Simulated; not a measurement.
# CoN2Bi2, a composed functional: a self-consistent calculation at fixed positions

Program: an electronic-structure code (development build), plane waves with its own PAW datasets. The cell is a known structure type with other elements put in, at an estimated volume. It was generated, and needn't be a real material.

## Input

Lengths are in Å, energies in eV and positions fractional. Keys for the starting density, mixing and convergence are left out.

```yaml
crystal:
  lattice:
    - [-3.9470429, 0.0, 0.0]
    - [0.0, -4.08561945, 4.08561945]
    - [0.0, 4.08561945, 4.08561945]
  atoms:
    - { symbol: Co, position: [0.0, 0.0, 0.0], spin: 3.0 }
    - { symbol: "N", position: [0.0, 0.75, 0.25] }
    - { symbol: "N", position: [0.0, 0.25, 0.75] }
    - { symbol: Bi, position: [0.5, 0.233, 0.233] }
    - { symbol: Bi, position: [0.5, 0.767, 0.767] }
kpoints:
  mp_grid: { grid: [5, 3, 3], shift: [0, 0, 0] }
magnetization:
  spin_polarized: true
scf:
  occupations: { method: fermi_dirac }
hamiltonian:
  pseudopotentials: { kind: paw }
  xc:
    exchange: pbe
    correlation: pbe
    exx: { coeff: 0.191, omega: 0.225 }
basis:
  ecutwfc: 420
```

## Result

- Free energy: -30681.9068 eV per cell, -6136.3814 eV per atom (its zero depends on the PAW datasets)
- Energy extrapolated to zero smearing: -30681.8747 eV per cell
- Valence electrons: 57
- k-points at the start of the run: 12
- Spin: collinear
- Total spin moment of the cell: about 3.4 μB

Electrons near each atom are the smooth valence density's integral over a sphere (radii in Å: Co 1.39, N 1.02, Bi 1.40). The spheres may overlap, only waves up to 11 Å⁻¹ are summed, and the values aren't ionic charges. The spin moments are the program's own, from other spheres that don't overlap.

| Atom | Electrons | Spin moment, μB |
|---|---|---|
| Co 1 | 16.70 | 1.54 |
| N 2 | 4.30 | 1.09 |
| N 3 | 4.30 | 1.09 |
| Bi 4 | 12.59 | -0.17 |
| Bi 5 | 12.59 | -0.17 |

Long-wave Fourier components of the smooth valence density, as its integral over the cell times exp(-iG·r), in electrons:

| h k l | d, Å | Re | Im |
|---|---|---|---|
| 0 0 1 | 5.778 | 18.0 | 0.00 |
| 0 1 0 | 5.778 | 18.0 | 0.00 |
| 0 1 1 | 4.086 | 2.53 | 0.00 |
| 0 1 -1 | 4.086 | 26.6 | 0.00 |
| 1 0 0 | 3.947 | 2.29 | 0.00 |
| 1 0 1 | 3.259 | 11.2 | 0.00 |
| 1 0 -1 | 3.259 | 11.2 | 0.00 |
| 1 1 0 | 3.259 | 11.2 | 0.00 |
| 1 -1 0 | 3.259 | 11.2 | 0.00 |
| 0 0 2 | 2.889 | -8.76 | 0.00 |
| 0 2 0 | 2.889 | -8.76 | 0.00 |
| 1 1 1 | 2.839 | 32.8 | 0.00 |
| 1 1 -1 | 2.839 | -8.83 | 0.00 |
| 1 -1 1 | 2.839 | -8.83 | 0.00 |

This state isn't known to be the ground state.
